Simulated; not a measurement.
# Hg2Ag2V2O8, PBE: a self-consistent calculation at fixed positions

Program: an electronic-structure code (development build), plane waves with its own PAW datasets. The cell matches entry 4308659 of the Crystallography Open Database, at 0.989 times its volume per atom.

## Input

Lengths are in Å, energies in eV and positions fractional. Keys for the starting density, mixing and convergence are left out.

```yaml
crystal:
  lattice:
    - [0.0, 5.553316, 0.0]
    - [4.952795, -2.776658, 0.0]
    - [0.56426, 0.0, -7.073378]
  atoms:
    - { symbol: Hg, position: [0.0005, 1.0, 0.5] }
    - { symbol: Hg, position: [0.9999, 0.0, 0.0] }
    - { symbol: Ag, position: [0.63863, 0.27806, 0.24478] }
    - { symbol: Ag, position: [0.36057, 0.72194, 0.75522] }
    - { symbol: V, position: [0.68256, 0.37192, 0.7516] }
    - { symbol: V, position: [0.31064, 0.62808, 0.2484] }
    - { symbol: O, position: [0.341, 0.282, 0.7685] }
    - { symbol: O, position: [0.059, 0.718, 0.2315] }
    - { symbol: O, position: [0.9223, 0.735, 0.738] }
    - { symbol: O, position: [0.1873, 0.265, 0.262] }
    - { symbol: O, position: [0.4965, 0.751, 0.4481] }
    - { symbol: O, position: [0.7455, 0.249, 0.5519] }
    - { symbol: O, position: [0.7728, 0.2396, 0.949] }
    - { symbol: O, position: [0.5332, 0.7604, 0.051] }
kpoints:
  mp_grid: { grid: [4, 4, 3], shift: [0.0, 0.5, 0.5] }
magnetization:
  spin_polarized: false
scf:
  occupations: { method: fermi_dirac }
  lower_state_search: "off"
hamiltonian:
  pseudopotentials: { kind: paw }
  xc: pbe
basis:
  ecutwfc: 420
```

## Result

- Free energy: -53169.6441 eV per cell, -3797.8317 eV per atom (its zero depends on the PAW datasets)
- Energy extrapolated to zero smearing: -53169.6435 eV per cell
- Valence electrons: 152
- k-points at the start of the run: 16
- Spin: not polarised

Electrons near each atom are the smooth valence density's integral over a sphere (radii in Å: Hg 1.40, Ag 1.40, V 1.40, O 0.95). The spheres may overlap, only waves up to 11 Å⁻¹ are summed, and the values aren't ionic charges.

| Atom | Electrons |
|---|---|
| Hg 1 | 18.58 |
| Hg 2 | 18.45 |
| Ag 3 | 17.90 |
| Ag 4 | 17.90 |
| V 5 | 14.39 |
| V 6 | 14.39 |
| O 7 | 5.67 |
| O 8 | 5.67 |
| O 9 | 5.67 |
| O 10 | 5.67 |
| O 11 | 5.64 |
| O 12 | 5.64 |
| O 13 | 5.67 |
| O 14 | 5.67 |

Long-wave Fourier components of the smooth valence density, as the integral over the cell of the density times exp(-iG·r), in electrons:

| h k l | d, Å | Re | Im |
|---|---|---|---|
| 0 0 1 | 7.073 | 1.84 | 0.00 |
| 0 1 0 | 4.937 | 10.2 | 0.00 |
| 1 0 0 | 4.840 | 2.70 | 2.52 |
| 1 -1 0 | 4.840 | 2.70 | 2.52 |
| 0 1 1 | 4.209 | -9.04 | 0.00 |
| 1 0 1 | 4.069 | -2.60 | -1.26 |
| 1 -1 -1 | 4.069 | -2.60 | -1.26 |
| 1 0 -1 | 3.924 | 2.54 | 2.42 |
| 1 -1 1 | 3.924 | 2.54 | 2.42 |
| 0 1 -1 | 3.905 | 8.94 | 0.00 |
| 0 0 2 | 3.537 | -21.6 | 0.00 |
| 0 1 2 | 2.990 | 45.5 | 0.00 |
| 1 0 2 | 2.910 | 35.9 | 13.3 |
| 1 -1 -2 | 2.910 | 35.9 | 13.3 |

This state isn't known to be the ground state.
